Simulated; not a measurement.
# Ni2LiGe, LDA with spin-orbit coupling: a self-consistent calculation at fixed positions

Program: an electronic-structure code (development build), plane waves with its own PAW datasets. The cell is a known structure type with other elements put in, then strained and with its atoms displaced. It was generated, and needn't be a real material.

## Input

Lengths are in Å, energies in eV and positions fractional. Keys for the starting density, mixing and convergence are left out.

```yaml
crystal:
  lattice:
    - [0.029029, 2.920952, 2.8517]
    - [2.842543, 0.008749, 2.871979]
    - [2.786776, 2.885464, 0.064517]
  atoms:
    - { symbol: Ni, position: [0.225816, 0.268212, 0.2524], spin: 2, spin_axis: [0.69461, 0.71921, 0.01608] }
    - { symbol: Ni, position: [0.751535, 0.746389, 0.766167], spin: 2, spin_axis: [0.69461, 0.71921, 0.01608] }
    - { symbol: Li, position: [0.500233, 0.526585, 0.470907] }
    - { symbol: Ge, position: [0.977639, 0.005819, 0.002675] }
kpoints:
  mp_grid: { grid: [6, 5, 6], shift: [0.0, 0.0, 0.0] }
magnetization:
  noncollinear: true
  spin_orbit: true
scf:
  occupations: { method: fermi_dirac }
hamiltonian:
  pseudopotentials: { kind: paw_fr }
  xc: lda
basis:
  ecutwfc: 420
```

## Result

- Free energy: -15966.3526 eV per cell, -3991.5882 eV per atom (its zero depends on the PAW datasets)
- Energy extrapolated to zero smearing: -15966.3167 eV per cell
- Valence electrons: 53
- k-points at the start of the run: 180
- Spin: spinor wavefunctions, with every site's spin moment under 0.01 μB

Electrons near each atom are the smooth valence density's integral over a sphere (radii in Å: Ni 1.38, Li 1.40, Ge 1.40). The spheres may overlap, only waves up to 11 Å⁻¹ are summed, and the values aren't ionic charges.

| Atom | Electrons |
|---|---|
| Ni 1 | 17.74 |
| Ni 2 | 17.75 |
| Li 3 | 3.43 |
| Ge 4 | 13.29 |

Long-wave Fourier components of the smooth valence density, as the integral over the cell of the density times exp(-iG·r), in electrons:

| h k l | d, Å | Re | Im |
|---|---|---|---|
| 1 1 1 | 3.321 | 6.56 | 0.91 |
| 0 1 0 | 3.308 | 6.23 | 0.06 |
| 1 0 0 | 3.274 | 10.3 | 1.59 |
| 0 0 1 | 3.221 | 9.31 | -0.61 |
| 1 0 1 | 2.898 | -15.3 | 1.19 |
| 1 1 0 | 2.828 | -15.3 | -0.01 |
| 0 1 1 | 2.799 | -15.1 | 2.28 |
| 2 1 1 | 2.040 | 29.8 | 2.49 |
| 1 -1 0 | 2.023 | 29.4 | 3.98 |
| 1 2 1 | 2.020 | 29.8 | -1.52 |
| 0 1 -1 | 2.009 | 29.5 | -0.39 |
| 1 1 2 | 2.004 | 29.5 | -1.10 |
| 1 0 -1 | 1.960 | 28.9 | 3.51 |
| 2 1 2 | 1.746 | 8.29 | 1.03 |

This state isn't known to be the ground state.
